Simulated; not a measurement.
# Sb2Be2Na2, PBE: a self-consistent calculation at fixed positions

Program: an electronic-structure code (development build), plane waves with its own PAW datasets. The cell is strained, with displaced atoms. It was generated, and needn't be a real material.

## Input

Lengths are in Å, energies in eV and positions fractional. Keys for the starting density, mixing and convergence are left out.

```yaml
crystal:
  lattice:
    - [3.976193, -0.073781, -0.046693]
    - [-2.051992, 3.648504, 0.013143]
    - [-0.105014, -0.026498, 9.2687]
  atoms:
    - { symbol: Sb, position: [0.292542, 0.709249, 0.251113] }
    - { symbol: Sb, position: [0.683656, 0.362623, 0.747429] }
    - { symbol: Be, position: [0.371859, 0.666349, 0.769857] }
    - { symbol: Be, position: [0.6991, 0.323924, 0.250906] }
    - { symbol: Na, position: [0.98817, 0.015058, 0.981304] }
    - { symbol: Na, position: [0.002069, 0.016363, 0.491432] }
kpoints:
  mp_grid: { grid: [5, 5, 2], shift: [0.0, 0.5, 0.5] }
magnetization:
  spin_polarized: false
scf:
  occupations: { method: fermi_dirac }
  lower_state_search: "off"
hamiltonian:
  pseudopotentials: { kind: paw }
  xc: pbe
basis:
  ecutwfc: 420
```

## Result

- Free energy: -16127.3027 eV per cell, -2687.8838 eV per atom (its zero depends on the PAW datasets)
- Energy extrapolated to zero smearing: -16127.2873 eV per cell
- Valence electrons: 52
- k-points at the start of the run: 25
- Spin: not polarised

Electrons near each atom are the smooth valence density's integral over a sphere (radii in Å: Sb 1.40, Be 1.31, Na 1.40). The spheres may overlap, only waves up to 11 Å⁻¹ are summed, and the values aren't ionic charges.

| Atom | Electrons |
|---|---|
| Sb 1 | 13.41 |
| Sb 2 | 13.37 |
| Be 3 | 2.00 |
| Be 4 | 2.13 |
| Na 5 | 8.27 |
| Na 6 | 8.25 |

Long-wave Fourier components of the smooth valence density, as the integral over the cell of the density times exp(-iG·r), in electrons:

| h k l | d, Å | Re | Im |
|---|---|---|---|
| 0 0 1 | 9.267 | -0.16 | 0.54 |
| 0 0 2 | 4.633 | -10.9 | 2.72 |
| 0 1 0 | 3.610 | 4.04 | 0.71 |
| 1 -1 0 | 3.536 | 0.05 | -2.07 |
| 1 0 0 | 3.429 | 6.59 | 0.11 |
| 0 1 -1 | 3.371 | -15.6 | 3.68 |
| 0 1 1 | 3.356 | 15.7 | -3.28 |
| 1 -1 -1 | 3.323 | -12.3 | -4.23 |
| 1 -1 1 | 3.284 | 12.2 | 5.63 |
| 1 0 -1 | 3.240 | 16.8 | 1.64 |
| 1 0 1 | 3.192 | -16.6 | -0.69 |
| 0 0 3 | 3.089 | 0.08 | 1.28 |
| 0 1 -2 | 2.856 | 21.1 | -5.31 |
| 0 1 2 | 2.839 | 20.6 | -0.71 |

This state isn't known to be the ground state.
